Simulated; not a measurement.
# Cu6S4Sr2, PBE: a self-consistent calculation at fixed positions

Program: an electronic-structure code (development build), plane waves with its own PAW datasets. The cell is a known structure type with other elements put in, then strained and with its atoms displaced. It was generated, and needn't be a real material.

## Input

Lengths are in Å, energies in eV and positions fractional. Keys for the starting density, mixing and convergence are left out.

```yaml
crystal:
  lattice:
    - [-0.039242, 3.914728, -0.047452]
    - [7.287829, -2.03082, 0.090027]
    - [3.142961, 0.057786, -7.432267]
  atoms:
    - { symbol: Cu, position: [0.063145, 0.137079, 0.59748] }
    - { symbol: Cu, position: [0.924971, 0.890621, 0.38852] }
    - { symbol: S, position: [0.238206, 0.396709, 0.30877] }
    - { symbol: S, position: [0.762648, 0.598551, 0.66877] }
    - { symbol: Cu, position: [0.706909, 0.385613, 0.544247] }
    - { symbol: Cu, position: [0.255592, 0.629229, 0.411462] }
    - { symbol: Sr, position: [0.131376, 0.26578, 0.960068] }
    - { symbol: Sr, position: [0.872449, 0.734089, 0.035942] }
    - { symbol: Cu, position: [0.612427, 0.168951, 0.369377] }
    - { symbol: Cu, position: [0.401346, 0.820704, 0.634222] }
    - { symbol: S, position: [0.511509, 0.035842, 0.746875] }
    - { symbol: S, position: [0.534188, 0.937739, 0.270825] }
kpoints:
  mp_grid: { grid: [5, 3, 3], shift: [0.0, 0.5, 0.5] }
magnetization:
  spin_polarized: false
scf:
  occupations: { method: fermi_dirac }
  lower_state_search: "off"
hamiltonian:
  pseudopotentials: { kind: paw }
  xc: pbe
basis:
  ecutwfc: 420
```

## Result

- Free energy: -50451.2821 eV per cell, -4204.2735 eV per atom (its zero depends on the PAW datasets)
- Energy extrapolated to zero smearing: -50451.2065 eV per cell
- Valence electrons: 158
- k-points at the start of the run: 23
- Spin: not polarised

Electrons near each atom are the smooth valence density's integral over a sphere (radii in Å: Cu 1.40, S 1.32, Sr 1.40). The spheres may overlap, only waves up to 11 Å⁻¹ are summed, and the values aren't ionic charges.

| Atom | Electrons |
|---|---|
| Cu 1 | 18.89 |
| Cu 2 | 19.29 |
| S 3 | 5.46 |
| S 4 | 5.47 |
| Cu 5 | 18.87 |
| Cu 6 | 19.01 |
| Sr 7 | 8.00 |
| Sr 8 | 8.02 |
| Cu 9 | 18.88 |
| Cu 10 | 18.84 |
| S 11 | 5.63 |
| S 12 | 6.17 |

Long-wave Fourier components of the smooth valence density, as its integral over the cell times exp(-iG·r), in electrons:

| h k l | d, Å | Re | Im |
|---|---|---|---|
| 0 0 1 | 7.459 | -74.5 | -5.63 |
| 0 1 0 | 6.718 | 15.9 | 0.20 |
| 0 1 1 | 6.336 | -3.43 | 2.51 |
| 0 1 -1 | 4.250 | -8.86 | 1.76 |
| 0 1 2 | 3.965 | -15.9 | -5.70 |
| 1 -1 0 | 3.786 | -12.2 | 4.27 |
| 0 0 2 | 3.729 | 24.2 | 6.99 |
| 1 0 0 | 3.729 | 0.39 | 2.58 |
| 0 2 1 | 3.624 | -4.75 | -2.62 |
| 1 0 1 | 3.522 | 12.3 | -5.54 |
| 1 -1 -1 | 3.497 | 18.0 | -2.34 |
| 0 2 0 | 3.359 | -18.9 | -0.49 |
| 1 -1 1 | 3.266 | 15.9 | 1.58 |
| 1 0 -1 | 3.176 | -1.06 | -0.75 |

This state isn't known to be the ground state.
